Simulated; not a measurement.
# Bi2IO4Lu, PBE: a self-consistent calculation at fixed positions

Program: an electronic-structure code (development build), plane waves with its own PAW datasets. The cell is strained, with displaced atoms. It was generated, and needn't be a real material.

## Input

Lengths are in Å, energies in eV and positions fractional. Keys for the starting density, mixing and convergence are left out.

```yaml
crystal:
  lattice:
    - [3.754502, 0.002372, -0.007689]
    - [0.002372, 3.797144, 0.000695]
    - [-0.018955, 0.001714, 9.223017]
  atoms:
    - { symbol: Bi, position: [0.505548, 0.465344, 0.762596] }
    - { symbol: Bi, position: [0.484054, 0.498645, 0.26548] }
    - { symbol: I, position: [0.956894, 0.015056, 0.492621] }
    - { symbol: O, position: [0.410174, 0.955346, 0.872443] }
    - { symbol: O, position: [0.012772, 0.486706, 0.850735] }
    - { symbol: O, position: [0.483717, 0.057379, 0.146067] }
    - { symbol: O, position: [0.978186, 0.547387, 0.144819] }
    - { symbol: Lu, position: [0.971446, 0.968407, 0.029901] }
kpoints:
  mp_grid: { grid: [5, 5, 2], shift: [0.5, 0.5, 0.5] }
magnetization:
  spin_polarized: false
scf:
  occupations: { method: fermi_dirac }
  lower_state_search: "off"
hamiltonian:
  pseudopotentials: { kind: paw }
  xc: pbe
basis:
  ecutwfc: 420
```

## Result

- Free energy: -49310.5012 eV per cell, -6163.8127 eV per atom (its zero depends on the PAW datasets)
- Energy extrapolated to zero smearing: -49310.5012 eV per cell
- Valence electrons: 96
- k-points at the start of the run: 25
- Spin: not polarised

Electrons near each atom are the smooth valence density's integral over a sphere (radii in Å: Bi 1.40, I 1.40, O 0.95, Lu 1.40). The spheres may overlap, only waves up to 11 Å⁻¹ are summed, and the values aren't ionic charges.

| Atom | Electrons |
|---|---|
| Bi 1 | 13.07 |
| Bi 2 | 12.96 |
| I 3 | 15.16 |
| O 4 | 5.75 |
| O 5 | 5.81 |
| O 6 | 5.84 |
| O 7 | 5.86 |
| Lu 8 | 23.42 |

Long-wave Fourier components of the smooth valence density, as its integral over the cell times exp(-iG·r), in electrons:

| h k l | d, Å | Re | Im |
|---|---|---|---|
| 0 0 1 | 9.223 | 21.8 | -5.43 |
| 0 0 2 | 4.612 | 6.61 | -2.38 |
| 0 1 0 | 3.797 | 11.7 | 1.21 |
| 1 0 0 | 3.755 | 12.2 | 3.08 |
| 0 1 1 | 3.512 | 8.94 | 0.77 |
| 0 1 -1 | 3.511 | 5.56 | 9.40 |
| 1 0 -1 | 3.482 | 5.49 | 1.37 |
| 1 0 1 | 3.472 | 9.27 | -4.60 |
| 0 0 3 | 3.074 | -11.1 | -10.0 |
| 0 1 2 | 2.932 | 41.9 | -3.67 |
| 0 1 -2 | 2.931 | 41.1 | 11.7 |
| 1 0 -2 | 2.917 | 35.0 | 13.5 |
| 1 0 2 | 2.906 | 42.6 | -1.29 |
| 1 1 0 | 2.671 | 22.3 | 8.09 |

This state isn't known to be the ground state.
